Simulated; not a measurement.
# Cu2Si2Gd, PBE +U: a self-consistent calculation at fixed positions

Program: an electronic-structure code (development build), plane waves with its own PAW datasets. The cell matches entry 1537732 of the Crystallography Open Database, at 0.966 times its volume per atom.

## Input

Lengths are in Å, energies in eV and positions fractional. Keys for the starting density, mixing and convergence are left out.

```yaml
crystal:
  lattice:
    - [-1.93823017, 1.93823017, 4.93848395]
    - [1.93823017, -1.93823017, 4.93848395]
    - [1.93823017, 1.93823017, -4.93848395]
  atoms:
    - { symbol: Cu, position: [0.75, 0.25, 0.5] }
    - { symbol: Cu, position: [0.25, 0.75, 0.5] }
    - { symbol: Si, position: [0.368, 0.368, 0.0] }
    - { symbol: Si, position: [0.632, 0.632, 0.0] }
    - { symbol: Gd, position: [0.0, 0.0, 0.0] }
kpoints:
  mp_grid: { grid: [5, 5, 7], shift: [0.5, 0.5, 0.0] }
magnetization:
  spin_polarized: true
scf:
  occupations: { method: fermi_dirac }
hamiltonian:
  pseudopotentials: { kind: paw }
  xc: pbe
  hubbard:
    projectors: all-electron-ortho-atomic
    sites:
      - { species: Cu, l: d, u_eff: 5.92 }
      - { species: Gd, l: f, u_eff: 3.66 }
basis:
  ecutwfc: 420
```

## Result

- Free energy: -23854.8342 eV per cell, -4770.9668 eV per atom (its zero depends on the PAW datasets)
- Energy extrapolated to zero smearing: -23854.8150 eV per cell
- Valence electrons: 64
- k-points at the start of the run: 54
- Spin: collinear
- Total spin moment of the cell: about 7.1 μB

Electrons near each atom are the smooth valence density's integral over a sphere (radii in Å: Cu 1.40, Si 1.40, Gd 1.40). The spheres may overlap, only waves up to 11 Å⁻¹ are summed, and the values aren't ionic charges. The spin moments are the program's own, from other spheres that don't overlap.

| Atom | Electrons | Spin moment, μB |
|---|---|---|
| Cu 1 | 19.26 | -0.01 |
| Cu 2 | 19.26 | -0.01 |
| Si 3 | 3.78 | -0.02 |
| Si 4 | 3.78 | -0.02 |
| Gd 5 | 15.82 | 7.06 |

Long-wave Fourier components of the smooth valence density, as its integral over the cell times exp(-iG·r), in electrons:

| h k l | d, Å | Re | Im |
|---|---|---|---|
| 1 1 -1 | 4.939 | -20.3 | 0.00 |
| 1 0 -1 | 3.608 | 9.71 | 0.00 |
| 0 1 0 | 3.608 | 9.71 | 0.00 |
| 0 1 -1 | 3.608 | 9.71 | 0.00 |
| 1 0 0 | 3.608 | 9.71 | 0.00 |
| 0 0 1 | 2.741 | -16.9 | 0.00 |
| 1 -1 0 | 2.741 | -16.9 | 0.00 |
| 1 2 -2 | 2.509 | 9.58 | 0.00 |
| 1 2 -1 | 2.509 | 9.58 | 0.00 |
| 2 1 -2 | 2.509 | 9.58 | 0.00 |
| 2 1 -1 | 2.509 | 9.58 | 0.00 |
| 2 2 -2 | 2.469 | 33.8 | 0.00 |
| 1 1 -2 | 2.397 | 34.0 | 0.00 |
| 2 0 -1 | 2.397 | 34.0 | 0.00 |

This state isn't known to be the ground state.
